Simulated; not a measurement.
# Os4Ca3Ga2, r2SCAN: a self-consistent calculation at fixed positions

Program: an electronic-structure code (development build), plane waves with its own PAW datasets. The cell is a known structure type with other elements put in, at an estimated volume. It was generated, and needn't be a real material.

## Input

Lengths are in Å, energies in eV and positions fractional. Keys for the starting density, mixing and convergence are left out.

```yaml
crystal:
  lattice:
    - [-10.18619268, 0.0, 0.0]
    - [0.0, 0.0, 4.18929843]
    - [-0.6709819, 4.08849785, 2.09464921]
  atoms:
    - { symbol: Os, position: [0.9144, 0.3599, 0.2802] }
    - { symbol: Os, position: [0.0856, 0.6401, 0.7198] }
    - { symbol: Ca, position: [0.6239, 0.379, 0.242] }
    - { symbol: Ca, position: [0.3761, 0.621, 0.758] }
    - { symbol: Ga, position: [0.3213, 0.214, 0.572] }
    - { symbol: Ga, position: [0.6787, 0.786, 0.428] }
    - { symbol: Ca, position: [0.0, 0.0, 0.0] }
    - { symbol: Os, position: [0.7395, 0.0843, 0.8314] }
    - { symbol: Os, position: [0.2605, 0.9157, 0.1686] }
kpoints:
  mp_grid: { grid: [2, 5, 5], shift: [0.5, 0.0, 0.5] }
magnetization:
  spin_polarized: false
scf:
  occupations: { method: fermi_dirac }
  lower_state_search: "off"
hamiltonian:
  pseudopotentials: { kind: paw }
  xc: r2scan
basis:
  ecutwfc: 500
```

## Result

- Free energy: -58622.5490 eV per cell, -6513.6166 eV per atom (its zero depends on the PAW datasets)
- Energy extrapolated to zero smearing: -58622.4075 eV per cell
- Valence electrons: 120
- k-points at the start of the run: 15
- Spin: not polarised

Electrons near each atom are the smooth valence density's integral over a sphere (radii in Å: Os 1.40, Ca 1.40, Ga 1.40). The spheres may overlap, only waves up to 11 Å⁻¹ are summed, and the values aren't ionic charges.

| Atom | Electrons |
|---|---|
| Os 1 | 14.75 |
| Os 2 | 14.75 |
| Ca 3 | 8.97 |
| Ca 4 | 8.97 |
| Ga 5 | 12.43 |
| Ga 6 | 12.43 |
| Ca 7 | 9.39 |
| Os 8 | 14.79 |
| Os 9 | 14.79 |

Long-wave Fourier components of the smooth valence density, as its integral over the cell times exp(-iG·r), in electrons:

| h k l | d, Å | Re | Im |
|---|---|---|---|
| 1 0 0 | 10.052 | 9.32 | 0.00 |
| 2 0 0 | 5.026 | -19.5 | 0.00 |
| 0 0 1 | 4.088 | -3.89 | 0.00 |
| 1 0 1 | 4.021 | 19.6 | 0.00 |
| 0 1 0 | 3.728 | 6.70 | 0.00 |
| 0 1 1 | 3.728 | 6.70 | 0.00 |
| 1 0 -1 | 3.590 | 0.62 | 0.00 |
| 1 1 1 | 3.583 | -9.73 | 0.00 |
| 1 -1 0 | 3.583 | -9.73 | 0.00 |
| 2 0 1 | 3.458 | 6.46 | 0.00 |
| 1 1 0 | 3.414 | 5.75 | 0.00 |
| 1 -1 -1 | 3.414 | 5.75 | 0.00 |
| 3 0 0 | 3.351 | 37.0 | 0.00 |
| 2 1 1 | 3.106 | -36.0 | 0.00 |

This state isn't known to be the ground state.
